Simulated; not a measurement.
# Ag8S4, revPBE: a self-consistent calculation at fixed positions

Program: an electronic-structure code (development build), plane waves with its own PAW datasets. The cell matches entry 9011414 of the Crystallography Open Database, at 1.039 times its volume per atom.

## Input

Lengths are in Å, energies in eV and positions fractional. Keys for the starting density, mixing and convergence are left out.

```yaml
crystal:
  lattice:
    - [4.284145, 0.0, 0.0]
    - [0.0, 6.998449, 0.0]
    - [-1.326525, 0.0, 7.859583]
  atoms:
    - { symbol: Ag, position: [0.758, 0.015, 0.305] }
    - { symbol: Ag, position: [0.742, 0.515, 0.195] }
    - { symbol: Ag, position: [0.242, 0.985, 0.695] }
    - { symbol: Ag, position: [0.258, 0.485, 0.805] }
    - { symbol: Ag, position: [0.285, 0.32, 0.435] }
    - { symbol: Ag, position: [0.215, 0.82, 0.065] }
    - { symbol: Ag, position: [0.715, 0.68, 0.565] }
    - { symbol: Ag, position: [0.785, 0.18, 0.935] }
    - { symbol: S, position: [0.359, 0.239, 0.134] }
    - { symbol: S, position: [0.141, 0.739, 0.366] }
    - { symbol: S, position: [0.641, 0.761, 0.866] }
    - { symbol: S, position: [0.859, 0.261, 0.634] }
kpoints:
  mp_grid: { grid: [4, 3, 3], shift: [0.5, 0.0, 0.0] }
magnetization:
  spin_polarized: false
scf:
  occupations: { method: fermi_dirac }
  lower_state_search: "off"
hamiltonian:
  pseudopotentials: { kind: paw }
  xc: revpbe
basis:
  ecutwfc: 420
```

## Result

- Free energy: -64388.4734 eV per cell, -5365.7061 eV per atom (its zero depends on the PAW datasets)
- Energy extrapolated to zero smearing: -64388.4718 eV per cell
- Valence electrons: 176
- k-points at the start of the run: 12
- Spin: not polarised

Electrons near each atom are the smooth valence density's integral over a sphere (radii in Å: Ag 1.40, S 1.32). The spheres may overlap, only waves up to 11 Å⁻¹ are summed, and the values aren't ionic charges.

| Atom | Electrons |
|---|---|
| Ag 1 | 17.97 |
| Ag 2 | 17.97 |
| Ag 3 | 17.97 |
| Ag 4 | 17.97 |
| Ag 5 | 17.97 |
| Ag 6 | 17.97 |
| Ag 7 | 17.97 |
| Ag 8 | 17.97 |
| S 9 | 5.30 |
| S 10 | 5.30 |
| S 11 | 5.30 |
| S 12 | 5.30 |

Long-wave Fourier components of the smooth valence density, as its integral over the cell times exp(-iG·r), in electrons:

| h k l | d, Å | Re | Im |
|---|---|---|---|
| 0 1 1 | 5.227 | 4.36 | 0.00 |
| 0 1 -1 | 5.227 | 4.36 | 0.00 |
| 1 0 -1 | 4.010 | -19.6 | 0.00 |
| 0 0 2 | 3.930 | -6.82 | 0.00 |
| 1 1 0 | 3.617 | 7.48 | 0.00 |
| 1 -1 0 | 3.617 | 7.48 | 0.00 |
| 0 2 0 | 3.499 | 6.24 | 0.00 |
| 1 0 1 | 3.487 | 27.8 | 0.00 |
| 1 1 -1 | 3.479 | 26.3 | 0.00 |
| 1 -1 -1 | 3.479 | -26.3 | 0.00 |
| 0 1 2 | 3.426 | 27.0 | 0.00 |
| 0 1 -2 | 3.426 | -27.0 | 0.00 |
| 0 2 1 | 3.197 | 5.68 | 0.00 |
| 0 2 -1 | 3.197 | -5.68 | 0.00 |

This state isn't known to be the ground state.
